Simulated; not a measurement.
# Co11S8Sn8, PBE: a self-consistent calculation at fixed positions

Program: an electronic-structure code (development build), plane waves with its own PAW datasets. The cell is a crystal's, with a point defect. It was generated, and needn't be a real material.

## Input

Lengths are in Å, energies in eV and positions fractional. Keys for the starting density, mixing and convergence are left out.

```yaml
crystal:
  lattice:
    - [5.36716, 3.114248, -4.283389]
    - [-5.268767, 8.773579, -0.281863]
    - [2.774084, 1.410005, 4.290199]
  atoms:
    - { symbol: Co, position: [0.234723, 0.627073, 0.755507] }
    - { symbol: Co, position: [0.242226, 0.122741, 0.755733] }
    - { symbol: Co, position: [0.737319, 0.889619, 0.267548] }
    - { symbol: Co, position: [0.75239, 0.380747, 0.220306] }
    - { symbol: Co, position: [0.005064, 0.017547, 0.512455] }
    - { symbol: Co, position: [0.992209, 0.509834, 0.50709] }
    - { symbol: Co, position: [0.490492, 0.751442, 0.009161] }
    - { symbol: Co, position: [0.238261, 0.381251, 0.719943] }
    - { symbol: Co, position: [0.249336, 0.879461, 0.756112] }
    - { symbol: Co, position: [0.74338, 0.116045, 0.229393] }
    - { symbol: Co, position: [0.744707, 0.630855, 0.243395] }
    - { symbol: S, position: [0.215708, 0.244967, 0.061287] }
    - { symbol: S, position: [0.20606, 0.746714, 0.047941] }
    - { symbol: S, position: [0.712947, 0.001021, 0.549652] }
    - { symbol: S, position: [0.733826, 0.487933, 0.567447] }
    - { symbol: S, position: [0.270028, 0.489058, 0.43125] }
    - { symbol: S, position: [0.290958, 0.003772, 0.447605] }
    - { symbol: S, position: [0.782944, 0.250468, 0.935803] }
    - { symbol: S, position: [0.785756, 0.741241, 0.941837] }
    - { symbol: Sn, position: [0.987361, 0.253223, 0.51336] }
    - { symbol: Sn, position: [0.000652, 0.757439, 0.497464] }
    - { symbol: Sn, position: [0.489027, 0.50259, 0.012234] }
    - { symbol: Sn, position: [0.501767, 0.988529, 0.99267] }
    - { symbol: Sn, position: [0.005376, 0.997223, 0.983793] }
    - { symbol: Sn, position: [0.022006, 0.501417, 0.974117] }
    - { symbol: Sn, position: [0.494309, 0.752629, 0.491603] }
    - { symbol: Sn, position: [0.514927, 0.243097, 0.503074] }
kpoints:
  mp_grid: { grid: [3, 2, 4], shift: [0.5, 0.0, 0.0] }
magnetization:
  spin_polarized: false
scf:
  occupations: { method: fermi_dirac }
  lower_state_search: "off"
hamiltonian:
  pseudopotentials: { kind: paw }
  xc: pbe
basis:
  ecutwfc: 420
```

## Result

- Free energy: -111801.6254 eV per cell, -4140.8009 eV per atom (its zero depends on the PAW datasets)
- Energy extrapolated to zero smearing: -111801.3698 eV per cell
- Valence electrons: 347
- k-points at the start of the run: 14
- Spin: not polarised

Electrons near each atom are the smooth valence density's integral over a sphere (radii in Å: Co 1.39, S 1.32, Sn 1.40). The spheres may overlap, only waves up to 11 Å⁻¹ are summed, and the values aren't ionic charges.

| Atom | Electrons |
|---|---|
| Co 1 | 17.78 |
| Co 2 | 17.72 |
| Co 3 | 17.79 |
| Co 4 | 17.52 |
| Co 5 | 17.32 |
| Co 6 | 17.66 |
| Co 7 | 17.35 |
| Co 8 | 17.54 |
| Co 9 | 17.52 |
| Co 10 | 17.39 |
| Co 11 | 17.30 |
| S 12 | 5.58 |
| S 13 | 6.00 |
| S 14 | 6.18 |
| S 15 | 5.83 |
| S 16 | 5.93 |
| S 17 | 5.83 |
| S 18 | 5.76 |
| S 19 | 5.69 |
| Sn 20 | 12.41 |
| Sn 21 | 12.37 |
| Sn 22 | 12.29 |
| Sn 23 | 12.42 |
| Sn 24 | 12.40 |
| Sn 25 | 12.45 |
| Sn 26 | 12.36 |
| Sn 27 | 12.17 |

Long-wave Fourier components of the smooth valence density, as its integral over the cell times exp(-iG·r), in electrons:

| h k l | d, Å | Re | Im |
|---|---|---|---|
| 0 1 0 | 10.217 | 2.83 | 17.0 |
| 1 0 0 | 7.538 | 18.4 | -1.70 |
| 1 1 0 | 6.080 | -1.02 | -15.9 |
| 1 -1 0 | 6.052 | -7.70 | 19.7 |
| 0 0 1 | 5.288 | -12.7 | 4.51 |
| 0 2 0 | 5.109 | 21.1 | -2.75 |
| 0 1 -1 | 4.823 | -3.49 | 16.4 |
| 0 1 1 | 4.579 | 1.58 | 15.7 |
| 1 0 1 | 4.376 | 66.8 | 11.9 |
| 1 0 -1 | 4.283 | -142 | -12.3 |
| 1 2 0 | 4.238 | 36.5 | -5.70 |
| 1 -2 0 | 4.220 | 36.4 | 5.04 |
| 1 -1 1 | 4.098 | 0.57 | 8.63 |
| 1 1 -1 | 4.029 | 4.67 | -16.0 |

This state isn't known to be the ground state.
